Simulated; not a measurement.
# Ho2O3Co, PBE: a self-consistent calculation at fixed positions

Program: an electronic-structure code (development build), plane waves with its own PAW datasets. The cell is a known structure type with other elements put in, then strained and with its atoms displaced. It was generated, and needn't be a real material.

## Input

Lengths are in Å, energies in eV and positions fractional. Keys for the starting density, mixing and convergence are left out.

```yaml
crystal:
  lattice:
    - [2.325532, 2.598099, -0.078633]
    - [2.367846, -2.639399, 0.032755]
    - [1.587781, 0.230177, -10.584446]
  atoms:
    - { symbol: Ho, position: [0.428906, 0.430583, 0.728235] }
    - { symbol: Ho, position: [0.558888, 0.56625, 0.273318] }
    - { symbol: O, position: [0.011642, 0.983878, 0.654366] }
    - { symbol: O, position: [0.008239, 0.989055, 0.341423] }
    - { symbol: Co, position: [0.015092, 0.99372, 0.496339] }
    - { symbol: O, position: [0.485966, 0.50404, 0.500081] }
kpoints:
  mp_grid: { grid: [5, 5, 2], shift: [0.0, 0.0, 0.0] }
magnetization:
  spin_polarized: false
scf:
  occupations: { method: fermi_dirac }
  lower_state_search: "off"
hamiltonian:
  pseudopotentials: { kind: paw }
  xc: pbe
basis:
  ecutwfc: 420
```

## Result

- Free energy: -29463.7074 eV per cell, -4910.6179 eV per atom (its zero depends on the PAW datasets)
- Energy extrapolated to zero smearing: -29462.9540 eV per cell
- Valence electrons: 77
- k-points at the start of the run: 26
- Spin: not polarised

Electrons near each atom are the smooth valence density's integral over a sphere (radii in Å: Ho 1.40, O 0.95, Co 1.39). The spheres may overlap, only waves up to 11 Å⁻¹ are summed, and the values aren't ionic charges.

| Atom | Electrons |
|---|---|
| Ho 1 | 18.92 |
| Ho 2 | 18.94 |
| O 3 | 5.73 |
| O 4 | 5.76 |
| Co 5 | 17.80 |
| O 6 | 5.49 |

Long-wave Fourier components of the smooth valence density, as its integral over the cell times exp(-iG·r), in electrons:

| h k l | d, Å | Re | Im |
|---|---|---|---|
| 0 0 1 | 10.561 | -34.6 | -0.43 |
| 0 0 2 | 5.280 | -17.4 | 0.91 |
| 0 0 3 | 3.520 | 3.91 | -0.72 |
| 0 1 0 | 3.510 | -8.93 | 1.22 |
| 1 0 0 | 3.429 | -8.99 | -3.33 |
| 0 1 1 | 3.425 | 2.02 | -1.41 |
| 1 0 1 | 3.412 | 1.72 | 2.16 |
| 0 1 -1 | 3.245 | -21.3 | -0.82 |
| 1 0 -1 | 3.130 | -20.6 | 1.98 |
| 1 0 2 | 3.090 | 25.8 | -0.28 |
| 0 1 2 | 3.053 | 25.5 | 0.81 |
| 0 1 -2 | 2.809 | 30.2 | 0.33 |
| 1 0 -2 | 2.701 | 29.6 | -0.53 |
| 1 0 3 | 2.659 | -18.0 | 0.03 |

This state isn't known to be the ground state.
